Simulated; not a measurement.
# B4Eu2K4, PBE +U: a self-consistent calculation at fixed positions

Program: an electronic-structure code (development build), plane waves with its own PAW datasets. The cell is a known structure type with other elements put in, at an estimated volume. It was generated, and needn't be a real material.

## Input

Lengths are in Å, energies in eV and positions fractional. Keys for the starting density, mixing and convergence are left out.

```yaml
crystal:
  lattice:
    - [4.68398904, 4.68398904, 0.0]
    - [7.02598305, 2.34199401, -5.4345863]
    - [2.34199401, 7.02598305, -5.4345863]
  atoms:
    - { symbol: B, position: [0.26, 0.12, 0.12] }
    - { symbol: B, position: [0.76, 0.62, 0.62] }
    - { symbol: B, position: [0.24, 0.38, 0.38] }
    - { symbol: B, position: [0.74, 0.88, 0.88] }
    - { symbol: Eu, position: [0.0, 0.0, 0.0] }
    - { symbol: Eu, position: [0.5, 0.5, 0.5] }
    - { symbol: K, position: [0.25, 0.0, 0.5] }
    - { symbol: K, position: [0.75, 0.5, 0.0] }
    - { symbol: K, position: [0.25, 0.5, 0.0] }
    - { symbol: K, position: [0.75, 0.0, 0.5] }
kpoints:
  mp_grid: { grid: [4, 3, 3], shift: [0.0, 0.0, 0.0] }
magnetization:
  spin_polarized: false
scf:
  occupations: { method: fermi_dirac }
hamiltonian:
  pseudopotentials: { kind: paw }
  xc: pbe
  hubbard:
    projectors: all-electron-ortho-atomic
    sites: [{ species: Eu, l: f, u_eff: 2.24 }]
basis:
  ecutwfc: 420
```

## Result

- Free energy: -24276.4375 eV per cell, -2427.6438 eV per atom (its zero depends on the PAW datasets)
- Energy extrapolated to zero smearing: -24276.2040 eV per cell
- Valence electrons: 82
- k-points at the start of the run: 19 (the crystal's symmetry wasn't imposed)
- Spin: not polarised

Electrons near each atom are the smooth valence density's integral over a sphere (radii in Å: B 1.15, Eu 1.40, K 1.40). The spheres may overlap, only waves up to 11 Å⁻¹ are summed, and the values aren't ionic charges.

| Atom | Electrons |
|---|---|
| B 1 | 2.21 |
| B 2 | 2.21 |
| B 3 | 2.21 |
| B 4 | 2.21 |
| Eu 5 | 14.63 |
| Eu 6 | 14.63 |
| K 7 | 8.04 |
| K 8 | 8.04 |
| K 9 | 8.04 |
| K 10 | 8.04 |

Eigenvalues of the Hubbard occupation matrices (for one spin):

- Eu 5 4f: 0.00 0.00 0.01 0.36 0.99 0.99 1.00
- Eu 6 4f: 0.00 0.00 0.01 0.35 0.99 1.00 1.00

Long-wave Fourier components of the smooth valence density, as its integral over the cell times exp(-iG·r), in electrons:

| h k l | d, Å | Re | Im |
|---|---|---|---|
| 0 1 1 | 5.435 | -0.85 | 0.00 |
| 1 0 1 | 4.302 | 18.4 | 0.00 |
| 1 1 0 | 4.302 | 18.4 | 0.00 |
| 1 1 2 | 4.302 | 18.4 | 0.00 |
| 1 2 1 | 4.302 | 18.4 | 0.00 |
| 0 1 -1 | 3.312 | 5.08 | 0.00 |
| 2 2 2 | 3.312 | 5.06 | 0.00 |
| 1 0 -1 | 2.866 | 21.9 | 0.00 |
| 1 -1 0 | 2.866 | 21.9 | 0.00 |
| 1 2 3 | 2.866 | 21.9 | 0.00 |
| 1 3 2 | 2.866 | 21.9 | 0.00 |
| 2 1 1 | 2.828 | 37.3 | 0.00 |
| 0 0 2 | 2.828 | 37.3 | 0.00 |
| 0 2 0 | 2.828 | 37.3 | 0.00 |

This state isn't known to be the ground state.
